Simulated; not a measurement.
# Cu3NbS4, PBE: a self-consistent calculation at fixed positions

Program: an electronic-structure code (development build), plane waves with its own PAW datasets. The cell is disordered. It was generated, and needn't be a real material.

## Input

Lengths are in Å, energies in eV and positions fractional. Keys for the starting density, mixing and convergence are left out.

```yaml
crystal:
  lattice:
    - [4.604557, 0.186162, 3.646256]
    - [0.171022, 6.043215, -0.047916]
    - [-1.00671, 0.270552, 5.69599]
  atoms:
    - { symbol: Cu, position: [0.334535, 0.879025, 0.075683] }
    - { symbol: Cu, position: [0.710103, 0.154996, 0.587074] }
    - { symbol: Cu, position: [0.756954, 0.281892, 0.065354] }
    - { symbol: Nb, position: [0.874311, 0.646373, 0.612838] }
    - { symbol: S, position: [0.81015, 0.824865, 0.120605] }
    - { symbol: S, position: [0.390994, 0.835166, 0.572034] }
    - { symbol: S, position: [0.188893, 0.44457, 0.078565] }
    - { symbol: S, position: [0.244701, 0.209799, 0.437171] }
kpoints:
  mp_grid: { grid: [4, 3, 4], shift: [0.5, 0.0, 0.0] }
magnetization:
  spin_polarized: false
scf:
  occupations: { method: fermi_dirac }
  lower_state_search: "off"
hamiltonian:
  pseudopotentials: { kind: paw }
  xc: pbe
basis:
  ecutwfc: 420
```

## Result

- Free energy: -28029.4374 eV per cell, -3503.6797 eV per atom (its zero depends on the PAW datasets)
- Energy extrapolated to zero smearing: -28029.2986 eV per cell
- Valence electrons: 94
- k-points at the start of the run: 24
- Spin: not polarised

Electrons near each atom are the smooth valence density's integral over a sphere (radii in Å: Cu 1.40, Nb 1.40, S 1.32). The spheres may overlap, only waves up to 11 Å⁻¹ are summed, and the values aren't ionic charges.

| Atom | Electrons |
|---|---|
| Cu 1 | 17.97 |
| Cu 2 | 17.99 |
| Cu 3 | 17.96 |
| Nb 4 | 10.75 |
| S 5 | 4.99 |
| S 6 | 5.01 |
| S 7 | 4.95 |
| S 8 | 4.97 |

Long-wave Fourier components of the smooth valence density, as the integral over the cell of the density times exp(-iG·r), in electrons:

| h k l | d, Å | Re | Im |
|---|---|---|---|
| 0 1 0 | 6.038 | 14.0 | -9.08 |
| 1 0 0 | 5.166 | -5.13 | 18.7 |
| 0 0 1 | 5.093 | 7.84 | -4.24 |
| 1 0 1 | 5.004 | -15.7 | -8.37 |
| 1 1 0 | 3.999 | 13.6 | -5.55 |
| 1 1 1 | 3.947 | 2.34 | -23.3 |
| 0 1 1 | 3.917 | -0.45 | 1.64 |
| 0 1 -1 | 3.870 | -1.00 | 5.07 |
| 1 -1 0 | 3.855 | -41.3 | -5.34 |
| 1 -1 1 | 3.765 | -13.3 | -0.53 |
| 0 2 0 | 3.019 | -22.8 | 5.00 |
| 1 0 -1 | 2.986 | 6.85 | -12.2 |
| 2 0 1 | 2.933 | -4.78 | 16.5 |
| 1 0 2 | 2.893 | 12.8 | 9.93 |

This state isn't known to be the ground state.
